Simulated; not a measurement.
# Cl8VTb6, PBE: a self-consistent calculation at fixed positions

Program: an electronic-structure code (development build), plane waves with its own PAW datasets. The cell is a known structure type with other elements put in, then strained and with its atoms displaced. It was generated, and needn't be a real material.

## Input

Lengths are in Å, energies in eV and positions fractional. Keys for the starting density, mixing and convergence are left out.

```yaml
crystal:
  lattice:
    - [-0.037085, 5.735856, 5.634565]
    - [5.53074, 0.036712, 5.560768]
    - [5.650081, 5.781401, -0.082629]
  atoms:
    - { symbol: Cl, position: [0.265638, 0.228036, 0.257183] }
    - { symbol: Cl, position: [0.763108, 0.738569, 0.748538] }
    - { symbol: V, position: [0.996906, 0.008584, 0.001401] }
    - { symbol: Tb, position: [0.490736, 0.005666, 0.995902] }
    - { symbol: Tb, position: [0.47715, 0.992282, 0.507037] }
    - { symbol: Tb, position: [0.013214, 0.480143, 0.502384] }
    - { symbol: Tb, position: [0.998233, 0.479232, 0.992234] }
    - { symbol: Tb, position: [0.514163, 0.492115, 0.983988] }
    - { symbol: Tb, position: [0.024143, 0.972657, 0.503654] }
    - { symbol: Cl, position: [0.754913, 0.243518, 0.250644] }
    - { symbol: Cl, position: [0.252579, 0.750366, 0.234436] }
    - { symbol: Cl, position: [0.255281, 0.73477, 0.777054] }
    - { symbol: Cl, position: [0.75813, 0.251879, 0.772301] }
    - { symbol: Cl, position: [0.246327, 0.252588, 0.749815] }
    - { symbol: Cl, position: [0.760251, 0.755564, 0.242332] }
kpoints:
  mp_grid: { grid: [3, 3, 3], shift: [0.0, 0.0, 0.0] }
magnetization:
  spin_polarized: false
scf:
  occupations: { method: fermi_dirac }
  lower_state_search: "off"
hamiltonian:
  pseudopotentials: { kind: paw }
  xc: pbe
basis:
  ecutwfc: 420
```

## Result

- Free energy: -71201.4571 eV per cell, -4746.7638 eV per atom (its zero depends on the PAW datasets)
- Energy extrapolated to zero smearing: -71199.0699 eV per cell
- Valence electrons: 183
- k-points at the start of the run: 14
- Spin: not polarised

Electrons near each atom are the smooth valence density's integral over a sphere (radii in Å: Cl 1.28, V 1.40, Tb 1.40). The spheres may overlap, only waves up to 11 Å⁻¹ are summed, and the values aren't ionic charges.

| Atom | Electrons |
|---|---|
| Cl 1 | 6.36 |
| Cl 2 | 6.33 |
| V 3 | 11.74 |
| Tb 4 | 16.98 |
| Tb 5 | 16.99 |
| Tb 6 | 16.99 |
| Tb 7 | 17.00 |
| Tb 8 | 17.04 |
| Tb 9 | 16.96 |
| Cl 10 | 6.26 |
| Cl 11 | 6.28 |
| Cl 12 | 6.30 |
| Cl 13 | 6.33 |
| Cl 14 | 6.32 |
| Cl 15 | 6.25 |

Long-wave Fourier components of the smooth valence density, as its integral over the cell times exp(-iG·r), in electrons:

| h k l | d, Å | Re | Im |
|---|---|---|---|
| 0 0 1 | 6.634 | 14.0 | 4.14 |
| 1 0 0 | 6.564 | 12.3 | -5.44 |
| 1 1 1 | 6.504 | 14.5 | -0.66 |
| 0 1 0 | 6.448 | 11.7 | -2.67 |
| 1 0 1 | 5.740 | -20.7 | 6.16 |
| 1 1 0 | 5.637 | -20.4 | -6.87 |
| 0 1 1 | 5.607 | -20.4 | -8.01 |
| 1 1 2 | 4.040 | -17.4 | -2.74 |
| 1 0 -1 | 4.032 | -18.1 | 6.48 |
| 0 1 -1 | 4.024 | -18.2 | -0.81 |
| 2 1 1 | 4.019 | -17.1 | -4.27 |
| 1 -1 0 | 3.982 | -18.6 | -4.39 |
| 1 2 1 | 3.921 | -18.7 | 0.61 |
| 1 0 2 | 3.472 | 8.71 | -6.46 |

This state isn't known to be the ground state.
